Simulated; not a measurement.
# NiSnTi, r2SCAN: a self-consistent calculation at fixed positions

Program: an electronic-structure code (development build), plane waves with its own PAW datasets. The cell is strained, with displaced atoms. It was generated, and needn't be a real material.

## Input

Lengths are in Å, energies in eV and positions fractional. Keys for the starting density, mixing and convergence are left out.

```yaml
crystal:
  lattice:
    - [-0.132261, 2.88191, 2.817717]
    - [2.866403, -0.028444, 2.7139]
    - [2.944893, 2.856583, -0.106934]
  atoms:
    - { symbol: Ni, position: [0.514823, 0.497702, 0.447632] }
    - { symbol: Sn, position: [0.268078, 0.228251, 0.284171] }
    - { symbol: Ti, position: [0.011454, 0.993463, 0.983194] }
kpoints:
  mp_grid: { grid: [5, 6, 5], shift: [0.5, 0.5, 0.5] }
magnetization:
  spin_polarized: false
scf:
  occupations: { method: fermi_dirac, width: 0.0174 }
  lower_state_search: "off"
hamiltonian:
  pseudopotentials: { kind: paw }
  xc: r2scan
basis:
  ecutwfc: 500
```

## Result

- Free energy: -14386.6370 eV per cell, -4795.5457 eV per atom (its zero depends on the PAW datasets)
- Energy extrapolated to zero smearing: -14386.6365 eV per cell
- Valence electrons: 44
- k-points at the start of the run: 75
- Spin: not polarised

Electrons near each atom are the smooth valence density's integral over a sphere (radii in Å: Ni 1.38, Sn 1.40, Ti 1.40). The spheres may overlap, only waves up to 11 Å⁻¹ are summed, and the values aren't ionic charges.

| Atom | Electrons |
|---|---|
| Ni 1 | 18.06 |
| Sn 2 | 13.12 |
| Ti 3 | 11.13 |

Long-wave Fourier components of the smooth valence density, as the integral over the cell of the density times exp(-iG·r), in electrons:

| h k l | d, Å | Re | Im |
|---|---|---|---|
| 1 0 0 | 3.435 | -7.48 | -8.31 |
| 0 0 1 | 3.397 | -7.68 | -12.7 |
| 0 1 0 | 3.275 | -5.28 | -8.58 |
| 1 1 1 | 3.233 | -4.38 | 5.55 |
| 0 1 1 | 2.965 | 11.8 | 6.29 |
| 1 0 1 | 2.883 | 12.5 | 5.94 |
| 1 1 0 | 2.814 | 12.3 | -1.43 |
| 1 0 -1 | 2.120 | 20.7 | -4.84 |
| 1 -1 0 | 2.087 | 21.2 | -3.08 |
| 1 1 2 | 2.048 | 18.7 | 4.65 |
| 0 1 -1 | 2.016 | 19.8 | -1.79 |
| 2 1 1 | 2.012 | 20.2 | 0.13 |
| 1 2 1 | 1.971 | 19.8 | 2.99 |
| 1 -1 -1 | 1.822 | -4.43 | 7.61 |

This state isn't known to be the ground state. Spin polarisation was switched off, and a magnetic state may lie much lower.
